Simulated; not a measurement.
# Ni2Ga8W2, r2SCAN: a self-consistent calculation at fixed positions

Program: an electronic-structure code (development build), plane waves with its own PAW datasets. The cell is a known structure type with other elements put in, at an estimated volume. It was generated, and needn't be a real material.

## Input

Lengths are in Å, energies in eV and positions fractional. Keys for the starting density, mixing and convergence are left out.

```yaml
crystal:
  lattice:
    - [5.538079, 0.0, 0.0]
    - [0.0, 6.816153, 0.0]
    - [-0.003095, 0.0, 5.908473]
  atoms:
    - { symbol: Ni, position: [0.5, 0.6616, 0.25] }
    - { symbol: Ni, position: [0.5, 0.3384, 0.75] }
    - { symbol: Ga, position: [0.2241, 0.1105, 0.9204] }
    - { symbol: Ga, position: [0.7759, 0.1105, 0.5796] }
    - { symbol: Ga, position: [0.7759, 0.8895, 0.0796] }
    - { symbol: Ga, position: [0.2241, 0.8895, 0.4204] }
    - { symbol: Ga, position: [0.2644, 0.3772, 0.3953] }
    - { symbol: Ga, position: [0.7356, 0.3772, 0.1047] }
    - { symbol: Ga, position: [0.7356, 0.6228, 0.6047] }
    - { symbol: Ga, position: [0.2644, 0.6228, 0.8953] }
    - { symbol: W, position: [0.0, 0.1786, 0.25] }
    - { symbol: W, position: [0.0, 0.8214, 0.75] }
kpoints:
  mp_grid: { grid: [3, 3, 3], shift: [0.5, 0.0, 0.0] }
magnetization:
  spin_polarized: false
scf:
  occupations: { method: gaussian, width: 0.1089 }
  lower_state_search: "off"
hamiltonian:
  pseudopotentials: { kind: paw }
  xc: r2scan
basis:
  ecutwfc: 500
```

## Result

- Free energy: -62796.3977 eV per cell, -5233.0331 eV per atom (its zero depends on the PAW datasets)
- Energy extrapolated to zero smearing: -62796.3750 eV per cell
- Valence electrons: 168
- k-points at the start of the run: 10
- Spin: not polarised

Electrons near each atom are the smooth valence density's integral over a sphere (radii in Å: Ni 1.38, Ga 1.40, W 1.40). The spheres may overlap, only waves up to 11 Å⁻¹ are summed, and the values aren't ionic charges.

| Atom | Electrons |
|---|---|
| Ni 1 | 17.74 |
| Ni 2 | 17.74 |
| Ga 3 | 12.20 |
| Ga 4 | 12.20 |
| Ga 5 | 12.20 |
| Ga 6 | 12.20 |
| Ga 7 | 12.31 |
| Ga 8 | 12.31 |
| Ga 9 | 12.31 |
| Ga 10 | 12.31 |
| W 11 | 13.20 |
| W 12 | 13.20 |

Long-wave Fourier components of the smooth valence density, as its integral over the cell times exp(-iG·r), in electrons:

| h k l | d, Å | Re | Im |
|---|---|---|---|
| 0 1 0 | 6.816 | -4.77 | 0.00 |
| 1 0 0 | 5.538 | -6.57 | 0.00 |
| 0 1 1 | 4.465 | 2.78 | 0.00 |
| 0 1 -1 | 4.465 | -2.78 | 0.00 |
| 1 1 0 | 4.298 | 33.2 | 0.00 |
| 1 -1 0 | 4.298 | 33.2 | 0.00 |
| 1 1 -1 | 3.477 | 36.8 | 0.00 |
| 1 -1 -1 | 3.477 | -36.8 | 0.00 |
| 1 1 1 | 3.475 | -37.1 | 0.00 |
| 1 -1 1 | 3.475 | 37.1 | 0.00 |
| 0 2 0 | 3.408 | -15.5 | 0.00 |
| 0 0 2 | 2.954 | -13.4 | 0.00 |
| 0 2 1 | 2.952 | 3.16 | 0.00 |
| 0 2 -1 | 2.952 | -3.16 | 0.00 |

This state isn't known to be the ground state.
